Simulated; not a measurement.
# CsCrP2S7, r2SCAN: a self-consistent calculation at fixed positions

Program: an electronic-structure code (development build), plane waves with its own PAW datasets. The cell is a slab in vacuum. It was generated, and needn't be a real material.

## Input

Lengths are in Å, energies in eV and positions fractional. Keys for the starting density, mixing and convergence are left out.

```yaml
crystal:
  lattice:
    - [9.70857, 0.0, 0.0]
    - [0.030788, 6.500699, 0.0]
    - [0.0, 0.0, 15.646759]
  atoms:
    - { symbol: Cs, position: [0.634689, 0.174946, 0.212307] }
    - { symbol: Cr, position: [0.176795, 0.592029, 0.187705] }
    - { symbol: P, position: [0.438283, 0.70529, 0.088433] }
    - { symbol: P, position: [0.063148, 0.128461, 0.208955] }
    - { symbol: S, position: [0.411741, 0.723584, 0.213561] }
    - { symbol: S, position: [0.980254, 0.39181, 0.143483] }
    - { symbol: S, position: [0.271768, 0.540098, 0.042109] }
    - { symbol: S, position: [0.257538, 0.228443, 0.241678] }
    - { symbol: S, position: [0.617497, 0.558036, 0.04938] }
    - { symbol: S, position: [0.047172, 0.876682, 0.139728] }
    - { symbol: S, position: [0.434456, 0.015131, 0.044127] }
kpoints:
  mp_grid: { grid: [2, 3, 1], shift: [0.5, 0.5, 0.0] }
magnetization:
  spin_polarized: false
scf:
  occupations: { method: fermi_dirac }
  lower_state_search: "off"
hamiltonian:
  pseudopotentials: { kind: paw }
  xc: r2scan
basis:
  ecutwfc: 500
```

## Result

- Free energy: -16929.6158 eV per cell, -1539.0560 eV per atom (its zero depends on the PAW datasets)
- Energy extrapolated to zero smearing: -16929.4513 eV per cell
- Valence electrons: 75
- k-points at the start of the run: 3
- Spin: not polarised

Electrons near each atom are the smooth valence density's integral over a sphere (radii in Å: Cs 1.40, Cr 1.40, P 1.39, S 1.32). The spheres may overlap, only waves up to 11 Å⁻¹ are summed, and the values aren't ionic charges.

| Atom | Electrons |
|---|---|
| Cs 1 | 6.67 |
| Cr 2 | 13.11 |
| P 3 | 5.52 |
| P 4 | 5.14 |
| S 5 | 5.51 |
| S 6 | 5.30 |
| S 7 | 5.31 |
| S 8 | 5.34 |
| S 9 | 5.29 |
| S 10 | 5.49 |
| S 11 | 5.21 |

Long-wave Fourier components of the smooth valence density, as its integral over the cell times exp(-iG·r), in electrons:

| h k l | d, Å | Re | Im |
|---|---|---|---|
| 0 0 1 | 15.647 | 38.5 | -53.4 |
| 1 0 0 | 9.709 | -3.58 | -22.9 |
| 1 0 1 | 8.249 | -22.8 | -13.0 |
| 1 0 -1 | 8.249 | 12.4 | -7.21 |
| 0 0 2 | 7.823 | -16.2 | -40.3 |
| 0 1 0 | 6.501 | -10.8 | 4.58 |
| 1 0 2 | 6.092 | -21.6 | 5.28 |
| 1 0 -2 | 6.092 | 1.50 | 11.4 |
| 0 1 1 | 6.003 | -7.31 | 13.6 |
| 0 1 -1 | 6.003 | -8.50 | 0.66 |
| 1 1 0 | 5.413 | 5.65 | 4.88 |
| 1 -1 0 | 5.390 | -12.4 | 11.8 |
| 0 0 3 | 5.216 | -20.4 | 1.79 |
| 1 1 1 | 5.116 | 9.93 | -4.42 |

This state isn't known to be the ground state.
